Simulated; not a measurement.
# Bi2O4Br2Sr2, r2SCAN with spin-orbit coupling: a self-consistent calculation at fixed positions

Program: an electronic-structure code (development build), plane waves with its own PAW datasets. The cell is strained, with displaced atoms. It was generated, and needn't be a real material.

## Input

Lengths are in Å, energies in eV and positions fractional. Keys for the starting density, mixing and convergence are left out.

```yaml
crystal:
  lattice:
    - [5.864119, -0.057163, -0.167113]
    - [2.995612, -6.320199, -0.039381]
    - [0.16359, 0.038896, -5.908235]
  atoms:
    - { symbol: Bi, position: [0.09412, 0.83353, 0.733224] }
    - { symbol: Bi, position: [0.930255, 0.172217, 0.24505] }
    - { symbol: O, position: [0.239418, 0.017698, 0.995157] }
    - { symbol: O, position: [0.750858, 0.005098, 0.505536] }
    - { symbol: O, position: [0.755797, 0.004058, 0.998338] }
    - { symbol: O, position: [0.254739, 0.005847, 0.503512] }
    - { symbol: Br, position: [0.724711, 0.522063, 0.755242] }
    - { symbol: Br, position: [0.223706, 0.481877, 0.263718] }
    - { symbol: Sr, position: [0.393151, 0.211649, 0.741193] }
    - { symbol: Sr, position: [0.600916, 0.788159, 0.251114] }
kpoints:
  mp_grid: { grid: [4, 3, 3], shift: [0.0, 0.5, 0.0] }
magnetization:
  noncollinear: true
  spin_orbit: true
scf:
  occupations: { method: cold, width: 0.0528 }
hamiltonian:
  pseudopotentials: { kind: paw_fr }
  xc: r2scan
basis:
  ecutwfc: 500
```

## Result

- Free energy: -39718.4928 eV per cell, -3971.8493 eV per atom (its zero depends on the PAW datasets)
- Energy extrapolated to zero smearing: -39718.4928 eV per cell
- Valence electrons: 88
- k-points at the start of the run: 19
- Spin: spinor wavefunctions, with every site's spin moment under 0.01 μB

Electrons near each atom are the smooth valence density's integral over a sphere (radii in Å: Bi 1.40, O 0.95, Br 1.40, Sr 1.40). The spheres may overlap, only waves up to 11 Å⁻¹ are summed, and the values aren't ionic charges.

| Atom | Electrons |
|---|---|
| Bi 1 | 12.63 |
| Bi 2 | 12.66 |
| O 3 | 5.65 |
| O 4 | 5.62 |
| O 5 | 5.60 |
| O 6 | 5.66 |
| Br 7 | 6.11 |
| Br 8 | 6.11 |
| Sr 9 | 8.10 |
| Sr 10 | 8.04 |

Long-wave Fourier components of the smooth valence density, as the integral over the cell of the density times exp(-iG·r), in electrons:

| h k l | d, Å | Re | Im |
|---|---|---|---|
| 0 1 0 | 6.290 | 27.4 | -1.29 |
| 0 0 1 | 5.901 | -1.67 | 0.54 |
| 1 1 0 | 5.351 | 6.87 | -2.23 |
| 1 0 0 | 5.268 | 8.97 | -1.67 |
| 0 1 -1 | 4.335 | 6.59 | -2.05 |
| 0 1 1 | 4.273 | -7.05 | -0.38 |
| 1 1 1 | 4.056 | -9.58 | 0.77 |
| 1 0 1 | 4.046 | 9.03 | -0.66 |
| 1 1 -1 | 3.877 | 9.32 | -3.32 |
| 1 0 -1 | 3.824 | -8.29 | 3.35 |
| 1 2 0 | 3.443 | 4.91 | 0.51 |
| 1 -1 0 | 3.377 | 5.53 | 0.32 |
| 0 2 0 | 3.145 | 7.04 | -1.76 |
| 1 2 1 | 3.002 | -30.0 | -0.08 |

This state isn't known to be the ground state.
